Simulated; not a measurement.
# Ba2BiAsO6, r2SCAN: a self-consistent calculation at fixed positions

Program: an electronic-structure code (development build), plane waves with its own PAW datasets. The cell is a known structure type with other elements put in, then strained and with its atoms displaced. It was generated, and needn't be a real material.

## Input

Lengths are in Å, energies in eV and positions fractional. Keys for the starting density, mixing and convergence are left out.

```yaml
crystal:
  lattice:
    - [-0.029724, 4.272584, 4.306969]
    - [4.238713, 0.009197, 4.268048]
    - [4.161569, 4.15652, 0.08634]
  atoms:
    - { symbol: Ba, position: [0.234126, 0.243175, 0.256666] }
    - { symbol: Ba, position: [0.735964, 0.732363, 0.771268] }
    - { symbol: Bi, position: [0.991302, 0.014768, 0.004409] }
    - { symbol: As, position: [0.514469, 0.498007, 0.511397] }
    - { symbol: O, position: [0.747775, 0.246153, 0.25571] }
    - { symbol: O, position: [0.253188, 0.759172, 0.242783] }
    - { symbol: O, position: [0.259454, 0.737865, 0.751147] }
    - { symbol: O, position: [0.752509, 0.242633, 0.748218] }
    - { symbol: O, position: [0.234697, 0.26506, 0.757364] }
    - { symbol: O, position: [0.756729, 0.747395, 0.229565] }
kpoints:
  mp_grid: { grid: [4, 4, 4], shift: [0.0, 0.5, 0.0] }
magnetization:
  spin_polarized: false
scf:
  occupations: { method: fermi_dirac }
  lower_state_search: "off"
hamiltonian:
  pseudopotentials: { kind: paw }
  xc: r2scan
basis:
  ecutwfc: 500
```

## Result

- Free energy: -32619.3140 eV per cell, -3261.9314 eV per atom (its zero depends on the PAW datasets)
- Energy extrapolated to zero smearing: -32619.2913 eV per cell
- Valence electrons: 86
- k-points at the start of the run: 32
- Spin: not polarised

Electrons near each atom are the smooth valence density's integral over a sphere (radii in Å: Ba 1.40, Bi 1.40, As 1.40, O 0.95). The spheres may overlap, only waves up to 11 Å⁻¹ are summed, and the values aren't ionic charges.

| Atom | Electrons |
|---|---|
| Ba 1 | 7.35 |
| Ba 2 | 7.35 |
| Bi 3 | 13.17 |
| As 4 | 14.06 |
| O 5 | 5.71 |
| O 6 | 5.65 |
| O 7 | 5.66 |
| O 8 | 5.72 |
| O 9 | 5.67 |
| O 10 | 5.67 |

Long-wave Fourier components of the smooth valence density, as its integral over the cell times exp(-iG·r), in electrons:

| h k l | d, Å | Re | Im |
|---|---|---|---|
| 1 0 0 | 4.947 | -0.69 | 1.69 |
| 1 1 1 | 4.900 | -2.54 | 0.99 |
| 0 1 0 | 4.887 | -1.97 | -1.16 |
| 0 0 1 | 4.769 | 0.39 | 0.53 |
| 1 1 0 | 4.243 | 21.6 | -3.03 |
| 0 1 1 | 4.214 | 21.3 | -1.83 |
| 1 0 1 | 4.207 | 21.3 | -1.52 |
| 2 1 1 | 3.033 | 15.2 | -1.76 |
| 1 -1 0 | 3.016 | 15.2 | 1.63 |
| 1 2 1 | 3.007 | 15.1 | -1.91 |
| 1 0 -1 | 2.972 | 15.1 | 1.37 |
| 0 1 -1 | 2.944 | 14.8 | 3.06 |
| 1 1 2 | 2.940 | 14.5 | -2.39 |
| 2 2 1 | 2.578 | -2.34 | 1.33 |

This state isn't known to be the ground state.
